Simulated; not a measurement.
# C2Rb2Pd, PBE with spin-orbit coupling: a self-consistent calculation at fixed positions

Program: an electronic-structure code (development build), plane waves with its own PAW datasets. The cell is strained, with displaced atoms. It was generated, and needn't be a real material.

## Input

Lengths are in Å, energies in eV and positions fractional. Keys for the starting density, mixing and convergence are left out.

```yaml
crystal:
  lattice:
    - [2.676105, 4.505613, 0.001405]
    - [-2.698478, 4.51853, 0.040422]
    - [-0.038512, 0.023837, 5.23524]
  atoms:
    - { symbol: C, position: [0.012008, 0.003338, 0.373208] }
    - { symbol: C, position: [0.996503, 0.007219, 0.620148] }
    - { symbol: Rb, position: [0.343713, 0.334911, 0.275282] }
    - { symbol: Rb, position: [0.657322, 0.675089, 0.713467] }
    - { symbol: Pd, position: [0.999413, 0.007943, 0.00635], spin: 1, spin_axis: [-0.00736, 0.00455, 0.99996] }
kpoints:
  mp_grid: { grid: [4, 4, 4], shift: [0.5, 0.5, 0.5] }
magnetization:
  noncollinear: true
  spin_orbit: true
scf:
  occupations: { method: fermi_dirac, width: 0.0249 }
hamiltonian:
  pseudopotentials: { kind: paw_fr }
  xc: pbe
basis:
  ecutwfc: 420
```

## Result

- Free energy: -14012.2637 eV per cell, -2802.4527 eV per atom (its zero depends on the PAW datasets)
- Energy extrapolated to zero smearing: -14012.2637 eV per cell
- Valence electrons: 44
- k-points at the start of the run: 64
- Spin: spinor wavefunctions, with every site's spin moment under 0.01 μB

Electrons near each atom are the smooth valence density's integral over a sphere (radii in Å: C 1.06, Rb 1.40, Pd 1.40). The spheres may overlap, only waves up to 11 Å⁻¹ are summed, and the values aren't ionic charges.

| Atom | Electrons |
|---|---|
| C 1 | 4.27 |
| C 2 | 4.20 |
| Rb 3 | 7.48 |
| Rb 4 | 7.48 |
| Pd 5 | 17.64 |

Long-wave Fourier components of the smooth valence density, as its integral over the cell times exp(-iG·r), in electrons:

| h k l | d, Å | Re | Im |
|---|---|---|---|
| 0 0 1 | 5.235 | 8.09 | -0.81 |
| 0 1 0 | 4.627 | 15.5 | -0.78 |
| 1 0 0 | 4.608 | 14.6 | -0.10 |
| 1 1 0 | 4.512 | 15.6 | -0.88 |
| 0 1 1 | 3.497 | 1.44 | -1.15 |
| 1 0 -1 | 3.472 | 18.4 | 0.38 |
| 1 0 1 | 3.445 | 1.85 | -0.67 |
| 0 1 -1 | 3.438 | 18.3 | -0.54 |
| 1 1 1 | 3.433 | 18.2 | -0.95 |
| 1 1 -1 | 3.402 | 1.56 | 0.74 |
| 1 -1 0 | 2.687 | 21.6 | 0.79 |
| 1 2 0 | 2.630 | 21.0 | -1.80 |
| 2 1 0 | 2.619 | 20.8 | -1.03 |
| 0 0 2 | 2.617 | 4.11 | -1.30 |

This state isn't known to be the ground state.
